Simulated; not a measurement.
# Cs2TeBr6F, a composed functional: a self-consistent calculation at fixed positions

Program: an electronic-structure code (development build), plane waves with its own PAW datasets. The cell is a crystal's, with a point defect. It was generated, and needn't be a real material.

## Input

Lengths are in Å, energies in eV and positions fractional. Keys for the starting density, mixing and convergence are left out.

```yaml
crystal:
  lattice:
    - [-0.048266, 5.319289, 5.286353]
    - [5.429581, -0.052891, 5.290977]
    - [5.461882, 5.356215, -0.085192]
  atoms:
    - { symbol: Cs, position: [0.280986, 0.244881, 0.211849] }
    - { symbol: Cs, position: [0.755017, 0.741222, 0.750378] }
    - { symbol: Te, position: [0.017734, 0.005521, 0.955486] }
    - { symbol: Br, position: [0.7814, 0.240565, 0.217161] }
    - { symbol: Br, position: [0.270506, 0.790846, 0.198412] }
    - { symbol: Br, position: [0.225462, 0.776946, 0.733965] }
    - { symbol: Br, position: [0.735384, 0.237503, 0.777967] }
    - { symbol: Br, position: [0.283419, 0.19951, 0.729021] }
    - { symbol: Br, position: [0.754172, 0.783538, 0.214257] }
    - { symbol: F, position: [0.375668, 0.582081, 0.586826] }
kpoints:
  mp_grid: { grid: [3, 3, 3], shift: [0.0, 0.0, 0.0] }
magnetization:
  spin_polarized: false
scf:
  occupations: { method: methfessel_paxton, width: 0.0928 }
  lower_state_search: "off"
hamiltonian:
  pseudopotentials: { kind: paw }
  xc: { exchange: r2scan, correlation: pbesol }
basis:
  ecutwfc: 500
```

## Result

- Free energy: -36009.2565 eV per cell, -3600.9257 eV per atom (its zero depends on the PAW datasets)
- Energy extrapolated to zero smearing: -36009.2579 eV per cell
- Valence electrons: 83
- k-points at the start of the run: 14
- Spin: not polarised

Electrons near each atom are the smooth valence density's integral over a sphere (radii in Å: Cs 1.40, Te 1.40, Br 1.40, F 0.96). The spheres may overlap, only waves up to 11 Å⁻¹ are summed, and the values aren't ionic charges.

| Atom | Electrons |
|---|---|
| Cs 1 | 6.69 |
| Cs 2 | 6.69 |
| Te 3 | 14.14 |
| Br 4 | 6.11 |
| Br 5 | 6.12 |
| Br 6 | 6.45 |
| Br 7 | 6.18 |
| Br 8 | 6.20 |
| Br 9 | 6.15 |
| F 10 | 6.73 |

Long-wave Fourier components of the smooth valence density, as its integral over the cell times exp(-iG·r), in electrons:

| h k l | d, Å | Re | Im |
|---|---|---|---|
| 0 0 1 | 6.281 | 13.0 | 7.59 |
| 0 1 0 | 6.231 | 13.8 | 2.72 |
| 1 0 0 | 6.222 | 7.34 | -5.89 |
| 1 1 1 | 6.149 | 7.62 | 3.64 |
| 0 1 1 | 5.469 | 14.3 | -3.30 |
| 1 0 1 | 5.364 | 17.4 | 5.05 |
| 1 1 0 | 5.330 | 17.3 | -0.57 |
| 1 0 -1 | 3.846 | 12.0 | 2.74 |
| 1 -1 0 | 3.836 | 12.9 | 1.44 |
| 1 1 2 | 3.824 | 14.6 | 1.60 |
| 0 1 -1 | 3.813 | 18.0 | -3.32 |
| 1 2 1 | 3.789 | 16.3 | -4.75 |
| 2 1 1 | 3.749 | 16.4 | 3.44 |
| 0 1 2 | 3.300 | 6.78 | 9.63 |

This state isn't known to be the ground state.
